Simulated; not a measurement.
# ZrSi2Cd2, a composed functional: a self-consistent calculation at fixed positions

Program: an electronic-structure code (development build), plane waves with its own PAW datasets. The cell is a known structure type with other elements put in, at an estimated volume, with no exact symmetry. It was generated, and needn't be a real material.

## Input

Lengths are in Å, energies in eV and positions fractional. Keys for the starting density, mixing and convergence are left out.

```yaml
crystal:
  lattice:
    - [-0.05570297, 4.24220582, 0.02858166]
    - [4.15245974, -0.05570297, 0.05681971]
    - [1.97424201, 2.05595964, -5.4750881]
  atoms:
    - { symbol: Zr, position: [0.025298, 0.023454, 0.0053] }
    - { symbol: Si, position: [0.395706, 0.410477, 0.228817] }
    - { symbol: Si, position: [0.62465, 0.545845, 0.778997] }
    - { symbol: Cd, position: [0.753698, 0.24096, 0.475516] }
    - { symbol: Cd, position: [0.145457, 0.827326, 0.475304] }
kpoints:
  mp_grid: { grid: [5, 5, 3], shift: [0.0, 0.0, 0.5] }
magnetization:
  spin_polarized: false
scf:
  occupations: { method: fermi_dirac }
  lower_state_search: "off"
hamiltonian:
  pseudopotentials: { kind: paw }
  xc: { exchange: r2scan, correlation: pbe }
basis:
  ecutwfc: 500
```

## Result

- Free energy: -22005.8808 eV per cell, -4401.1762 eV per atom (its zero depends on the PAW datasets)
- Energy extrapolated to zero smearing: -22005.8448 eV per cell
- Valence electrons: 60
- k-points at the start of the run: 38
- Spin: not polarised

Electrons near each atom are the smooth valence density's integral over a sphere (radii in Å: Zr 1.40, Si 1.40, Cd 1.40). The spheres may overlap, only waves up to 11 Å⁻¹ are summed, and the values aren't ionic charges.

| Atom | Electrons |
|---|---|
| Zr 1 | 9.77 |
| Si 2 | 3.57 |
| Si 3 | 3.49 |
| Cd 4 | 19.15 |
| Cd 5 | 19.20 |

Long-wave Fourier components of the smooth valence density, as its integral over the cell times exp(-iG·r), in electrons:

| h k l | d, Å | Re | Im |
|---|---|---|---|
| 0 0 1 | 5.516 | -24.3 | -5.71 |
| 1 0 0 | 3.977 | 14.5 | 2.24 |
| 1 0 1 | 3.940 | -4.83 | -6.00 |
| 0 1 0 | 3.920 | 12.2 | -3.43 |
| 0 1 1 | 3.850 | -2.98 | -1.15 |
| 1 -1 0 | 3.007 | -11.1 | -11.7 |
| 1 1 1 | 2.927 | -18.3 | -8.59 |
| 1 0 -1 | 2.798 | -2.21 | -2.10 |
| 0 1 -1 | 2.791 | -0.73 | 1.99 |
| 1 0 2 | 2.759 | 12.8 | 3.72 |
| 0 0 2 | 2.758 | 27.6 | 7.47 |
| 0 1 2 | 2.716 | 12.8 | -0.42 |
| 1 -1 1 | 2.651 | 21.0 | 12.4 |
| 1 -1 -1 | 2.629 | 23.3 | 7.54 |

This state isn't known to be the ground state.
